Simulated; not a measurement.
# O3NCSiH7, r2SCAN: a self-consistent calculation at fixed positions

Program: an electronic-structure code (development build), plane waves with its own PAW datasets. The system is an isolated atom, molecule or cluster in a periodic box.

## Input

Lengths are in Å, energies in eV and positions fractional. Keys for the starting density, mixing and convergence are left out.

```yaml
crystal:
  lattice:
    - [14.376046, 0.0, 0.0]
    - [0.0, 16.656945, 0.0]
    - [0.0, 0.0, 15.203811]
  atoms:
    - { symbol: O, position: [0.389525614, 0.366716117, 0.491693112] }
    - { symbol: "N", position: [0.428023944, 0.408662982, 0.560292464] }
    - { symbol: O, position: [0.407957965, 0.494914606, 0.548667637] }
    - { symbol: O, position: [0.428356182, 0.536180217, 0.61092426] }
    - { symbol: C, position: [0.442830663, 0.375497319, 0.414104664] }
    - { symbol: Si, position: [0.526147982, 0.595667474, 0.589831514] }
    - { symbol: H, position: [0.496040133, 0.40748893, 0.558969584] }
    - { symbol: H, position: [0.418779465, 0.336186395, 0.368318062] }
    - { symbol: H, position: [0.513900619, 0.359825974, 0.433564413] }
    - { symbol: H, position: [0.444355898, 0.437686822, 0.391327327] }
    - { symbol: H, position: [0.513708862, 0.663813605, 0.631681938] }
    - { symbol: H, position: [0.610474386, 0.549252429, 0.611860607] }
    - { symbol: H, position: [0.5213302, 0.612340856, 0.490337873] }
kpoints:
  mp_grid: { grid: [1, 1, 1], shift: [0.0, 0.0, 0.0] }
magnetization:
  spin_polarized: false
scf:
  occupations: { method: fermi_dirac }
  lower_state_search: "off"
hamiltonian:
  pseudopotentials: { kind: paw }
  xc: r2scan
basis:
  ecutwfc: 500
```

## Result

- Free energy: -3084.1267 eV per cell, -237.2405 eV per atom (its zero depends on the PAW datasets)
- Energy extrapolated to zero smearing: -3084.1267 eV per cell
- Valence electrons: 38
- k-points at the start of the run: 1
- Spin: not polarised

Electrons near each atom are the smooth valence density's integral over a sphere (radii in Å: O 0.95, N 1.02, C 1.06, Si 1.40, H 0.66). The spheres may overlap, only waves up to 11 Å⁻¹ are summed, and the values aren't ionic charges.

| Atom | Electrons |
|---|---|
| O 1 | 6.00 |
| N 2 | 5.56 |
| O 3 | 6.30 |
| O 4 | 6.29 |
| C 5 | 4.87 |
| Si 6 | 4.49 |
| H 7 | 1.06 |
| H 8 | 0.98 |
| H 9 | 0.89 |
| H 10 | 0.88 |
| H 11 | 0.84 |
| H 12 | 0.74 |
| H 13 | 0.70 |

Long-wave Fourier components of the smooth valence density, as its integral over the cell times exp(-iG·r), in electrons:

| h k l | d, Å | Re | Im |
|---|---|---|---|
| 0 1 0 | 16.657 | -30.9 | -7.33 |
| 0 0 1 | 15.204 | -32.9 | 7.13 |
| 1 0 0 | 14.376 | -32.9 | -12.6 |
| 0 1 1 | 11.229 | 22.5 | 0.15 |
| 0 1 -1 | 11.229 | 30.8 | 14.2 |
| 1 1 0 | 10.883 | 21.1 | 16.2 |
| 1 -1 0 | 10.883 | 32.4 | 4.54 |
| 1 0 1 | 10.446 | 29.7 | 5.17 |
| 1 0 -1 | 10.446 | 27.0 | 17.6 |
| 1 1 1 | 8.850 | -15.8 | -8.48 |
| 1 1 -1 | 8.850 | -19.9 | -21.7 |
| 1 -1 1 | 8.850 | -33.6 | 2.04 |
| 1 -1 -1 | 8.850 | -22.7 | -9.17 |
| 0 2 0 | 8.329 | 14.4 | 9.41 |

This state isn't known to be the ground state.
